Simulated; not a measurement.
# K4Ag2Sb2, PBE with spin-orbit coupling: a self-consistent calculation at fixed positions

Program: an electronic-structure code (development build), plane waves with its own PAW datasets. The cell matches entry 7209345 of the Crystallography Open Database, at 1.048 times its volume per atom.

## Input

Lengths are in Å, energies in eV and positions fractional. Keys for the starting density, mixing and convergence are left out.

```yaml
crystal:
  lattice:
    - [5.301988, 4.210104, 0.0]
    - [5.301988, -4.210104, 0.0]
    - [0.0, 0.0, -6.378637]
  atoms:
    - { symbol: K, position: [0.6822, 0.9744, 0.76] }
    - { symbol: K, position: [0.3178, 0.0256, 0.26] }
    - { symbol: K, position: [0.9744, 0.6822, 0.24] }
    - { symbol: K, position: [0.0256, 0.3178, 0.74] }
    - { symbol: Ag, position: [0.5023, 0.5023, 0.0] }
    - { symbol: Ag, position: [0.4977, 0.4977, 0.5] }
    - { symbol: Sb, position: [0.237, 0.763, 0.75] }
    - { symbol: Sb, position: [0.763, 0.237, 0.25] }
kpoints:
  mp_grid: { grid: [3, 3, 3], shift: [0.5, 0.5, 0.0] }
magnetization:
  noncollinear: true
  spin_orbit: true
scf:
  occupations: { method: fermi_dirac }
hamiltonian:
  pseudopotentials: { kind: paw_fr }
  xc: pbe
basis:
  ecutwfc: 420
```

## Result

- Free energy: -34314.1655 eV per cell, -4289.2707 eV per atom (its zero depends on the PAW datasets)
- Energy extrapolated to zero smearing: -34314.1651 eV per cell
- Valence electrons: 104
- k-points at the start of the run: 8
- Spin: spinor wavefunctions, with every site's spin moment under 0.01 μB

Electrons near each atom are the smooth valence density's integral over a sphere (radii in Å: K 1.40, Ag 1.40, Sb 1.40). The spheres may overlap, only waves up to 11 Å⁻¹ are summed, and the values aren't ionic charges.

| Atom | Electrons |
|---|---|
| K 1 | 7.83 |
| K 2 | 7.83 |
| K 3 | 7.83 |
| K 4 | 7.83 |
| Ag 5 | 18.02 |
| Ag 6 | 18.02 |
| Sb 7 | 13.15 |
| Sb 8 | 13.15 |

Long-wave Fourier components of the smooth valence density, as the integral over the cell of the density times exp(-iG·r), in electrons:

| h k l | d, Å | Re | Im |
|---|---|---|---|
| 0 1 0 | 6.594 | -23.7 | 0.00 |
| 1 0 0 | 6.594 | -23.7 | 0.00 |
| 1 1 0 | 5.302 | 42.4 | 0.00 |
| 0 1 1 | 4.585 | -13.6 | 1.35 |
| 0 1 -1 | 4.585 | 13.6 | 1.35 |
| 1 0 1 | 4.585 | 13.6 | 1.35 |
| 1 0 -1 | 4.585 | -13.6 | 1.35 |
| 1 -1 0 | 4.210 | 1.39 | 0.00 |
| 1 1 1 | 4.077 | 0.00 | 0.45 |
| 1 1 -1 | 4.077 | 0.00 | 0.45 |
| 1 -1 1 | 3.514 | -18.7 | 0.00 |
| 1 -1 -1 | 3.514 | 18.7 | 0.00 |
| 0 2 0 | 3.297 | 11.3 | 0.00 |
| 2 0 0 | 3.297 | 11.3 | 0.00 |

This state isn't known to be the ground state.
